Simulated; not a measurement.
# Mo2Se2, a composed functional: a self-consistent calculation at fixed positions

Program: an electronic-structure code (development build), plane waves with its own PAW datasets. The cell is a known structure type with other elements put in, then strained and with its atoms displaced. It was generated, and needn't be a real material.

## Input

Lengths are in Å, energies in eV and positions fractional. Keys for the starting density, mixing and convergence are left out.

```yaml
crystal:
  lattice:
    - [4.005851, 0.001212, 0.007689]
    - [-2.001876, 3.479302, -0.006798]
    - [0.012553, -0.005567, 6.543764]
  atoms:
    - { symbol: Mo, position: [0.258742, 0.651024, 0.9762] }
    - { symbol: Mo, position: [0.642223, 0.340968, 0.524967] }
    - { symbol: Se, position: [0.336689, 0.672942, 0.372457] }
    - { symbol: Se, position: [0.6358, 0.348153, 0.850546] }
kpoints:
  mp_grid: { grid: [5, 5, 3], shift: [0.5, 0.5, 0.0] }
magnetization:
  spin_polarized: false
scf:
  occupations: { method: cold, width: 0.0357 }
  lower_state_search: "off"
hamiltonian:
  pseudopotentials: { kind: paw }
  xc:
    exchange: { pbe: { weight: 1.0, kappa: 1.014, mu: 0.138 } }
    correlation: { pbe: { weight: 1.0, beta: 0.0421 } }
basis:
  ecutwfc: 420
```

## Result

- Free energy: -20687.8122 eV per cell, -5171.9530 eV per atom (its zero depends on the PAW datasets)
- Energy extrapolated to zero smearing: -20687.8120 eV per cell
- Valence electrons: 60
- k-points at the start of the run: 38
- Spin: not polarised

Electrons near each atom are the smooth valence density's integral over a sphere (radii in Å: Mo 1.40, Se 1.40). The spheres may overlap, only waves up to 11 Å⁻¹ are summed, and the values aren't ionic charges.

| Atom | Electrons |
|---|---|
| Mo 1 | 12.67 |
| Mo 2 | 12.95 |
| Se 3 | 15.23 |
| Se 4 | 15.81 |

Long-wave Fourier components of the smooth valence density, as its integral over the cell times exp(-iG·r), in electrons:

| h k l | d, Å | Re | Im |
|---|---|---|---|
| 0 0 1 | 6.544 | -1.52 | 5.00 |
| 0 1 0 | 3.480 | -22.3 | 0.55 |
| 1 0 0 | 3.473 | -19.9 | -3.11 |
| 1 -1 0 | 3.471 | -18.5 | -4.23 |
| 0 0 2 | 3.272 | 12.2 | 22.2 |
| 0 1 -1 | 3.075 | -14.9 | 3.68 |
| 1 -1 1 | 3.072 | 14.7 | 0.06 |
| 1 0 1 | 3.071 | -9.10 | -4.99 |
| 0 1 1 | 3.070 | 13.8 | -2.04 |
| 1 0 -1 | 3.064 | 17.4 | 0.20 |
| 1 -1 -1 | 3.061 | -17.0 | -1.28 |
| 1 -1 2 | 2.386 | -7.53 | -6.82 |
| 0 1 -2 | 2.386 | -0.63 | 11.2 |
| 1 0 2 | 2.384 | 2.56 | -12.5 |

This state isn't known to be the ground state.
